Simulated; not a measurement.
# CmO2, PBE: a self-consistent calculation at fixed positions

Program: an electronic-structure code (development build), plane waves with its own PAW datasets. The cell is strained, with displaced atoms. It was generated, and needn't be a real material.

## Input

Lengths are in Å, energies in eV and positions fractional. Keys for the starting density, mixing and convergence are left out.

```yaml
crystal:
  lattice:
    - [0.050887, 2.647776, 2.65733]
    - [2.706291, -0.031192, 2.73941]
    - [2.701039, 2.724603, -0.02594]
  atoms:
    - { symbol: Cm, position: [0.995369, 0.941114, 0.041724] }
    - { symbol: O, position: [0.318808, 0.215128, 0.257062] }
    - { symbol: O, position: [0.769114, 0.767259, 0.744009] }
kpoints:
  mp_grid: { grid: [6, 6, 6], shift: [0.0, 0.5, 0.5] }
magnetization:
  spin_polarized: false
scf:
  occupations: { method: fermi_dirac }
  lower_state_search: "off"
hamiltonian:
  pseudopotentials: { kind: paw }
  xc: pbe
basis:
  ecutwfc: 420
```

## Result

- Free energy: -17328.7440 eV per cell, -5776.2480 eV per atom (its zero depends on the PAW datasets)
- Energy extrapolated to zero smearing: -17328.5383 eV per cell
- Valence electrons: 30
- k-points at the start of the run: 108
- Spin: not polarised

Electrons near each atom are the smooth valence density's integral over a sphere (radii in Å: Cm 1.40, O 0.95). The spheres may overlap, only waves up to 11 Å⁻¹ are summed, and the values aren't ionic charges.

| Atom | Electrons |
|---|---|
| Cm 1 | 15.71 |
| O 2 | 5.69 |
| O 3 | 5.67 |

Long-wave Fourier components of the smooth valence density, as the integral over the cell of the density times exp(-iG·r), in electrons:

| h k l | d, Å | Re | Im |
|---|---|---|---|
| 0 1 0 | 3.159 | 10.9 | 3.73 |
| 0 0 1 | 3.151 | 9.34 | -2.59 |
| 1 1 1 | 3.112 | 10.1 | 1.28 |
| 1 0 0 | 3.034 | 8.33 | 0.66 |
| 1 1 0 | 2.709 | -0.29 | 5.19 |
| 1 0 1 | 2.700 | 0.41 | 0.30 |
| 0 1 1 | 2.678 | 0.16 | 0.48 |
| 0 1 -1 | 1.952 | 9.84 | 3.37 |
| 1 2 1 | 1.925 | 9.94 | 1.48 |
| 1 1 2 | 1.918 | 10.4 | -1.90 |
| 1 -1 0 | 1.885 | 9.45 | -3.31 |
| 1 0 -1 | 1.884 | 9.87 | -0.12 |
| 2 1 1 | 1.875 | 9.38 | -1.82 |
| 1 2 0 | 1.657 | 1.79 | 2.55 |

This state isn't known to be the ground state. Spin polarisation was switched off, and a magnetic state may lie much lower.
